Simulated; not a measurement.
# ZrCs2Br6, a composed functional +U: a self-consistent calculation at fixed positions

Program: an electronic-structure code (development build), plane waves with its own PAW datasets. The cell is a known structure type with other elements put in, at an estimated volume. It was generated, and needn't be a real material.

## Input

Lengths are in Å, energies in eV and positions fractional. Keys for the starting density, mixing and convergence are left out.

```yaml
crystal:
  lattice:
    - [0.0, 5.350895, 5.350895]
    - [5.350895, 0.0, 5.350895]
    - [5.350895, 5.350895, 0.0]
  atoms:
    - { symbol: Zr, position: [0.0, 0.0, 0.0] }
    - { symbol: Cs, position: [0.25, 0.25, 0.25] }
    - { symbol: Cs, position: [0.75, 0.75, 0.75] }
    - { symbol: Br, position: [0.765, 0.235, 0.235] }
    - { symbol: Br, position: [0.235, 0.765, 0.235] }
    - { symbol: Br, position: [0.235, 0.765, 0.765] }
    - { symbol: Br, position: [0.765, 0.235, 0.765] }
    - { symbol: Br, position: [0.235, 0.235, 0.765] }
    - { symbol: Br, position: [0.765, 0.765, 0.235] }
kpoints:
  mp_grid: { grid: [3, 3, 3], shift: [0.0, 0.0, 0.0] }
magnetization:
  spin_polarized: false
scf:
  occupations: { method: cold, width: 0.2369 }
  lower_state_search: "off"
hamiltonian:
  pseudopotentials: { kind: paw }
  xc: { exchange: { slater: 0.88, pbe: 0.12 }, correlation: pbesol }
  hubbard:
    projectors: all-electron-ortho-atomic
    sites: [{ species: Zr, l: d, u_eff: 7.69 }]
basis:
  ecutwfc: 420
```

## Result

- Free energy: -31083.0820 eV per cell, -3453.6758 eV per atom (its zero depends on the PAW datasets)
- Energy extrapolated to zero smearing: -31083.0820 eV per cell
- Valence electrons: 72
- k-points at the start of the run: 4
- Spin: not polarised

Electrons near each atom are the smooth valence density's integral over a sphere (radii in Å: Zr 1.40, Cs 1.40, Br 1.40). The spheres may overlap, only waves up to 11 Å⁻¹ are summed, and the values aren't ionic charges.

| Atom | Electrons |
|---|---|
| Zr 1 | 10.08 |
| Cs 2 | 6.65 |
| Cs 3 | 6.65 |
| Br 4 | 6.15 |
| Br 5 | 6.15 |
| Br 6 | 6.15 |
| Br 7 | 6.15 |
| Br 8 | 6.15 |
| Br 9 | 6.15 |

Eigenvalues of the Hubbard occupation matrices (for one spin):

- Zr 1 4d: 0.15 0.15 0.15 0.38 0.38

Long-wave Fourier components of the smooth valence density, as its integral over the cell times exp(-iG·r), in electrons:

| h k l | d, Å | Re | Im |
|---|---|---|---|
| 0 0 1 | 6.179 | 12.8 | 0.00 |
| 0 1 0 | 6.179 | 12.8 | 0.00 |
| 1 0 0 | 6.179 | 12.8 | 0.00 |
| 1 1 1 | 6.179 | 12.8 | 0.00 |
| 0 1 1 | 5.351 | 7.72 | 0.00 |
| 1 0 1 | 5.351 | 7.72 | 0.00 |
| 1 1 0 | 5.351 | 7.72 | 0.00 |
| 0 1 -1 | 3.784 | 8.04 | 0.00 |
| 1 0 -1 | 3.784 | 8.04 | 0.00 |
| 1 1 2 | 3.784 | 8.04 | 0.00 |
| 1 2 1 | 3.784 | 8.04 | 0.00 |
| 1 -1 0 | 3.784 | 8.04 | 0.00 |
| 2 1 1 | 3.784 | 8.04 | 0.00 |
| 1 1 -1 | 3.227 | 5.58 | 0.00 |

This state isn't known to be the ground state.
